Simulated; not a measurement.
# Bi2Se2Te, PBE: a self-consistent calculation at fixed positions

Program: an electronic-structure code (development build), plane waves with its own PAW datasets. The cell is strained, with displaced atoms. It was generated, and needn't be a real material.

## Input

Lengths are in Å, energies in eV and positions fractional. Keys for the starting density, mixing and convergence are left out.

```yaml
crystal:
  lattice:
    - [4.351106, 0.005685, 0.019965]
    - [-2.17063, 3.707456, -0.00779]
    - [-2.127557, 1.239802, 9.953352]
  atoms:
    - { symbol: Bi, position: [0.399887, 0.596895, 0.198841] }
    - { symbol: Bi, position: [0.628083, 0.435091, 0.805808] }
    - { symbol: Se, position: [0.219692, 0.771601, 0.644117] }
    - { symbol: Se, position: [0.798952, 0.243799, 0.364535] }
    - { symbol: Te, position: [0.026723, 0.020835, 0.007949] }
kpoints:
  mp_grid: { grid: [5, 5, 2], shift: [0.0, 0.0, 0.5] }
magnetization:
  spin_polarized: false
scf:
  occupations: { method: fermi_dirac }
  lower_state_search: "off"
hamiltonian:
  pseudopotentials: { kind: paw }
  xc: pbe
basis:
  ecutwfc: 420
```

## Result

- Free energy: -42712.5162 eV per cell, -8542.5032 eV per atom (its zero depends on the PAW datasets)
- Energy extrapolated to zero smearing: -42712.5149 eV per cell
- Valence electrons: 78
- k-points at the start of the run: 25
- Spin: not polarised

Electrons near each atom are the smooth valence density's integral over a sphere (radii in Å: Bi 1.40, Se 1.40, Te 1.40). The spheres may overlap, only waves up to 11 Å⁻¹ are summed, and the values aren't ionic charges.

| Atom | Electrons |
|---|---|
| Bi 1 | 12.65 |
| Bi 2 | 12.64 |
| Se 3 | 14.81 |
| Se 4 | 14.80 |
| Te 5 | 14.15 |

Long-wave Fourier components of the smooth valence density, as its integral over the cell times exp(-iG·r), in electrons:

| h k l | d, Å | Re | Im |
|---|---|---|---|
| 0 0 1 | 9.962 | 4.61 | -0.36 |
| 0 0 2 | 4.981 | -10.1 | -0.47 |
| 1 0 0 | 3.732 | 2.63 | -0.95 |
| 1 -1 -1 | 3.716 | 4.82 | -0.11 |
| 0 1 0 | 3.682 | -3.39 | 0.11 |
| 1 -1 0 | 3.643 | -5.75 | -0.09 |
| 1 0 -1 | 3.637 | -4.22 | -1.10 |
| 0 1 1 | 3.602 | -5.99 | -0.81 |
| 1 0 1 | 3.369 | 8.63 | -1.85 |
| 1 -1 -2 | 3.341 | 7.04 | 0.54 |
| 0 1 -1 | 3.322 | 13.7 | -0.06 |
| 0 0 3 | 3.321 | 15.6 | -2.53 |
| 1 -1 1 | 3.187 | 45.8 | -1.62 |
| 1 0 -2 | 3.169 | 46.7 | -1.72 |

This state isn't known to be the ground state.
